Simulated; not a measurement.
# CsCl3Hg, PBE with spin-orbit coupling: a self-consistent calculation at fixed positions

Program: an electronic-structure code (development build), plane waves with its own PAW datasets. The cell is a crystal's, with a point defect. It was generated, and needn't be a real material.

## Input

Lengths are in Å, energies in eV and positions fractional. Keys for the starting density, mixing and convergence are left out.

```yaml
crystal:
  lattice:
    - [5.38896, 0.008548, -0.002068]
    - [0.008548, 5.382321, -0.004879]
    - [-0.002068, -0.004879, 5.37471]
  atoms:
    - { symbol: Cs, position: [0.983269, 0.016823, 0.980715] }
    - { symbol: Cl, position: [0.518921, 0.502544, 0.495531] }
    - { symbol: Hg, position: [0.998961, 0.474539, 0.512004] }
    - { symbol: Cl, position: [0.500479, 0.999088, 0.502596] }
    - { symbol: Cl, position: [0.49195, 0.521152, 0.028137] }
kpoints:
  mp_grid: { grid: [4, 4, 4], shift: [0.5, 0.0, 0.5] }
magnetization:
  noncollinear: true
  spin_orbit: true
scf:
  occupations: { method: fermi_dirac }
hamiltonian:
  pseudopotentials: { kind: paw_fr }
  xc: pbe
basis:
  ecutwfc: 420
```

## Result

- Free energy: -22770.0140 eV per cell, -4554.0028 eV per atom (its zero depends on the PAW datasets)
- Energy extrapolated to zero smearing: -22769.9557 eV per cell
- Valence electrons: 50
- k-points at the start of the run: 32
- Spin: spinor wavefunctions, with every site's spin moment under 0.01 μB

Electrons near each atom are the smooth valence density's integral over a sphere (radii in Å: Cs 1.40, Cl 1.28, Hg 1.40). The spheres may overlap, only waves up to 11 Å⁻¹ are summed, and the values aren't ionic charges.

| Atom | Electrons |
|---|---|
| Cs 1 | 6.67 |
| Cl 2 | 6.07 |
| Hg 3 | 18.49 |
| Cl 4 | 6.13 |
| Cl 5 | 6.08 |

Long-wave Fourier components of the smooth valence density, as the integral over the cell of the density times exp(-iG·r), in electrons:

| h k l | d, Å | Re | Im |
|---|---|---|---|
| 1 0 0 | 5.389 | 5.92 | 1.13 |
| 0 1 0 | 5.382 | -16.2 | -2.49 |
| 0 0 1 | 5.375 | -16.6 | 0.98 |
| 1 1 0 | 3.814 | -5.81 | -3.43 |
| 1 0 -1 | 3.807 | -5.74 | -2.89 |
| 0 1 -1 | 3.807 | 13.8 | 1.98 |
| 1 0 1 | 3.804 | -5.91 | 2.07 |
| 1 -1 0 | 3.802 | -5.97 | 3.60 |
| 0 1 1 | 3.800 | 14.5 | 2.80 |
| 1 1 -1 | 3.113 | 19.5 | 3.68 |
| 1 1 1 | 3.108 | 19.7 | 0.96 |
| 1 -1 1 | 3.105 | 19.3 | -1.68 |
| 1 -1 -1 | 3.103 | 19.6 | 1.04 |
| 2 0 0 | 2.695 | 22.1 | 0.20 |

This state isn't known to be the ground state.
